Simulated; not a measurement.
# EuO, r2SCAN with spin-orbit coupling: a self-consistent calculation at fixed positions

Program: an electronic-structure code (development build), plane waves with its own PAW datasets. The cell matches entry 9008633 of the Crystallography Open Database, at 1.008 times its volume per atom.

## Input

Lengths are in Å, energies in eV and positions fractional. Keys for the starting density, mixing and convergence are left out.

```yaml
crystal:
  lattice:
    - [0.0, 2.578728, 2.578728]
    - [2.578728, 0.0, 2.578728]
    - [2.578728, 2.578728, 0.0]
  atoms:
    - { symbol: Eu, position: [0.0, 0.0, 0.0], spin: 7, spin_axis: [0.96485, -0.22522, -0.13546] }
    - { symbol: O, position: [0.5, 0.5, 0.5] }
kpoints:
  mp_grid: { grid: [6, 6, 6], shift: [0.0, 0.0, 0.0] }
magnetization:
  noncollinear: true
  spin_orbit: true
scf:
  occupations: { method: fermi_dirac }
hamiltonian:
  pseudopotentials: { kind: paw_fr }
  xc: r2scan
basis:
  ecutwfc: 500
```

## Result

- Free energy: -9334.0699 eV per cell, -4667.0349 eV per atom (its zero depends on the PAW datasets)
- Energy extrapolated to zero smearing: -9334.0496 eV per cell
- Valence electrons: 23
- k-points at the start of the run: 112
- Spin: spinor wavefunctions
- Total spin moment of the cell: about (6.7, -1.6, -0.9) μB

Electrons near each atom are the smooth valence density's integral over a sphere (radii in Å: Eu 1.40, O 0.95). The spheres may overlap, only waves up to 11 Å⁻¹ are summed, and the values aren't ionic charges. The spin moments are the program's own, under a smooth weight round each atom that overlaps its neighbours', so an atom can show some of a neighbour's spin and they needn't add up to the total.

| Atom | Electrons | Spin moment (x, y, z), μB |
|---|---|---|
| Eu 1 | 14.86 | 6.21, -1.45, -0.87 |
| O 2 | 5.64 | 0.02, -0.01, 0.00 |

Long-wave Fourier components of the smooth valence density, as its integral over the cell times exp(-iG·r), in electrons:

| h k l | d, Å | Re | Im |
|---|---|---|---|
| 0 0 1 | 2.978 | 5.17 | 0.00 |
| 0 1 0 | 2.978 | 5.17 | 0.00 |
| 1 0 0 | 2.978 | 5.16 | 0.00 |
| 1 1 1 | 2.978 | 5.17 | 0.00 |
| 0 1 1 | 2.579 | 12.6 | 0.00 |
| 1 0 1 | 2.579 | 12.6 | 0.00 |
| 1 1 0 | 2.579 | 12.6 | 0.00 |
| 0 1 -1 | 1.823 | 7.68 | 0.00 |
| 1 0 -1 | 1.823 | 7.68 | 0.00 |
| 1 1 2 | 1.823 | 7.68 | 0.00 |
| 1 -1 0 | 1.823 | 7.68 | 0.00 |
| 1 2 1 | 1.823 | 7.68 | 0.00 |
| 2 1 1 | 1.823 | 7.68 | 0.00 |
| 0 1 2 | 1.555 | 1.73 | 0.00 |

This state isn't known to be the ground state.
